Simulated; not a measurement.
# O8K4As4, r2SCAN: a self-consistent calculation at fixed positions

Program: an electronic-structure code (development build), plane waves with its own PAW datasets. The cell matches entry 7222740 of the Crystallography Open Database, at 0.974 times its volume per atom.

## Input

Lengths are in Å, energies in eV and positions fractional. Keys for the starting density, mixing and convergence are left out.

```yaml
crystal:
  lattice:
    - [7.088254, 0.0, 0.0]
    - [0.0, 7.414453, 0.0]
    - [0.0, 0.0, 5.344464]
  atoms:
    - { symbol: O, position: [0.2826, 0.0573, 0.25] }
    - { symbol: O, position: [0.7174, 0.9427, 0.75] }
    - { symbol: O, position: [0.2826, 0.4427, 0.75] }
    - { symbol: O, position: [0.7174, 0.5573, 0.25] }
    - { symbol: K, position: [0.3654, 0.4028, 0.25] }
    - { symbol: K, position: [0.6346, 0.5972, 0.75] }
    - { symbol: K, position: [0.3654, 0.0972, 0.75] }
    - { symbol: K, position: [0.6346, 0.9028, 0.25] }
    - { symbol: O, position: [0.2623, 0.75, 0.0] }
    - { symbol: O, position: [0.7377, 0.25, 0.5] }
    - { symbol: O, position: [0.7377, 0.25, 0.0] }
    - { symbol: O, position: [0.2623, 0.75, 0.5] }
    - { symbol: As, position: [0.14339, 0.87423, 0.25] }
    - { symbol: As, position: [0.85661, 0.12577, 0.75] }
    - { symbol: As, position: [0.14339, 0.62577, 0.75] }
    - { symbol: As, position: [0.85661, 0.37423, 0.25] }
kpoints:
  mp_grid: { grid: [3, 3, 4], shift: [0.5, 0.5, 0.0] }
magnetization:
  spin_polarized: false
scf:
  occupations: { method: fermi_dirac, width: 0.0372 }
  lower_state_search: "off"
hamiltonian:
  pseudopotentials: { kind: paw }
  xc: r2scan
basis:
  ecutwfc: 500
```

## Result

- Free energy: -30182.7557 eV per cell, -1886.4222 eV per atom (its zero depends on the PAW datasets)
- Energy extrapolated to zero smearing: -30182.7557 eV per cell
- Valence electrons: 144
- k-points at the start of the run: 12
- Spin: not polarised

Electrons near each atom are the smooth valence density's integral over a sphere (radii in Å: O 0.95, K 1.40, As 1.40). The spheres may overlap, only waves up to 11 Å⁻¹ are summed, and the values aren't ionic charges.

| Atom | Electrons |
|---|---|
| O 1 | 5.80 |
| O 2 | 5.80 |
| O 3 | 5.80 |
| O 4 | 5.80 |
| K 5 | 7.86 |
| K 6 | 7.86 |
| K 7 | 7.86 |
| K 8 | 7.86 |
| O 9 | 5.80 |
| O 10 | 5.80 |
| O 11 | 5.80 |
| O 12 | 5.80 |
| As 13 | 15.36 |
| As 14 | 15.36 |
| As 15 | 15.36 |
| As 16 | 15.36 |

Long-wave Fourier components of the smooth valence density, as its integral over the cell times exp(-iG·r), in electrons:

| h k l | d, Å | Re | Im |
|---|---|---|---|
| 1 0 0 | 7.088 | 6.54 | 0.00 |
| 1 1 0 | 5.124 | 29.9 | 0.00 |
| 1 -1 0 | 5.124 | -29.9 | 0.00 |
| 0 2 0 | 3.707 | 2.98 | 0.00 |
| 1 1 1 | 3.699 | -28.4 | 0.00 |
| 1 1 -1 | 3.699 | 28.4 | 0.00 |
| 1 -1 1 | 3.699 | -28.4 | 0.00 |
| 1 -1 -1 | 3.699 | 28.4 | 0.00 |
| 2 0 0 | 3.544 | -49.9 | 0.00 |
| 1 2 0 | 3.285 | -6.91 | 0.00 |
| 1 -2 0 | 3.285 | -6.91 | 0.00 |
| 2 1 0 | 3.198 | 40.1 | 0.00 |
| 2 -1 0 | 3.198 | -40.1 | 0.00 |
| 0 2 1 | 3.046 | 47.1 | 0.00 |

This state isn't known to be the ground state.
